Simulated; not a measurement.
# Ir2P, PBE +U with spin-orbit coupling: a self-consistent calculation at fixed positions

Program: an electronic-structure code (development build), plane waves with its own PAW datasets. The cell is strained, with displaced atoms. It was generated, and needn't be a real material.

## Input

Lengths are in Å, energies in eV and positions fractional. Keys for the starting density, mixing and convergence are left out.

```yaml
crystal:
  lattice:
    - [0.105305, 2.762703, 2.753125]
    - [2.871693, 0.03194, 2.826491]
    - [2.802181, 2.766557, 0.101451]
  atoms:
    - { symbol: Ir, position: [0.227627, 0.252842, 0.249194] }
    - { symbol: Ir, position: [0.753765, 0.767536, 0.734495] }
    - { symbol: P, position: [0.980911, 0.014008, 0.01155] }
kpoints:
  mp_grid: { grid: [6, 6, 6], shift: [0.0, 0.0, 0.5] }
magnetization:
  noncollinear: true
  spin_orbit: true
scf:
  occupations: { method: fermi_dirac }
hamiltonian:
  pseudopotentials: { kind: paw_fr }
  xc: pbe
  hubbard:
    projectors: all-electron-ortho-atomic
    sites: [{ species: Ir, l: d, u_eff: 4.24 }]
basis:
  ecutwfc: 420
```

## Result

- Free energy: -24684.6952 eV per cell, -8228.2317 eV per atom (its zero depends on the PAW datasets)
- Energy extrapolated to zero smearing: -24684.6831 eV per cell
- Valence electrons: 39
- k-points at the start of the run: 108
- Spin: spinor wavefunctions, with every site's spin moment under 0.01 μB

Electrons near each atom are the smooth valence density's integral over a sphere (radii in Å: Ir 1.40, P 1.39). The spheres may overlap, only waves up to 11 Å⁻¹ are summed, and the values aren't ionic charges.

| Atom | Electrons |
|---|---|
| Ir 1 | 16.47 |
| Ir 2 | 16.48 |
| P 3 | 5.79 |

Eigenvalues of the Hubbard occupation matrices (spin and orbital together):

- Ir 1 5d: 0.74 0.74 0.75 0.75 0.85 0.85 0.88 0.88 0.89 0.89
- Ir 2 5d: 0.74 0.74 0.75 0.75 0.84 0.84 0.88 0.88 0.90 0.90

Long-wave Fourier components of the smooth valence density, as its integral over the cell times exp(-iG·r), in electrons:

| h k l | d, Å | Re | Im |
|---|---|---|---|
| 1 1 1 | 3.275 | 0.24 | -0.16 |
| 0 1 0 | 3.225 | 2.94 | -0.23 |
| 0 0 1 | 3.118 | 0.84 | -0.18 |
| 1 0 0 | 3.113 | 3.50 | 0.32 |
| 0 1 1 | 2.780 | -17.1 | -0.03 |
| 1 0 1 | 2.748 | -16.7 | -1.94 |
| 1 1 0 | 2.735 | -16.6 | 0.15 |
| 1 2 1 | 2.014 | 11.8 | -0.26 |
| 1 1 2 | 1.967 | 11.2 | 1.03 |
| 2 1 1 | 1.948 | 10.9 | 1.13 |
| 1 -1 0 | 1.942 | 10.9 | 1.37 |
| 0 1 -1 | 1.929 | 10.7 | -1.22 |
| 1 0 -1 | 1.891 | 10.3 | 0.11 |
| 1 2 2 | 1.710 | 0.56 | 0.01 |

This state isn't known to be the ground state.
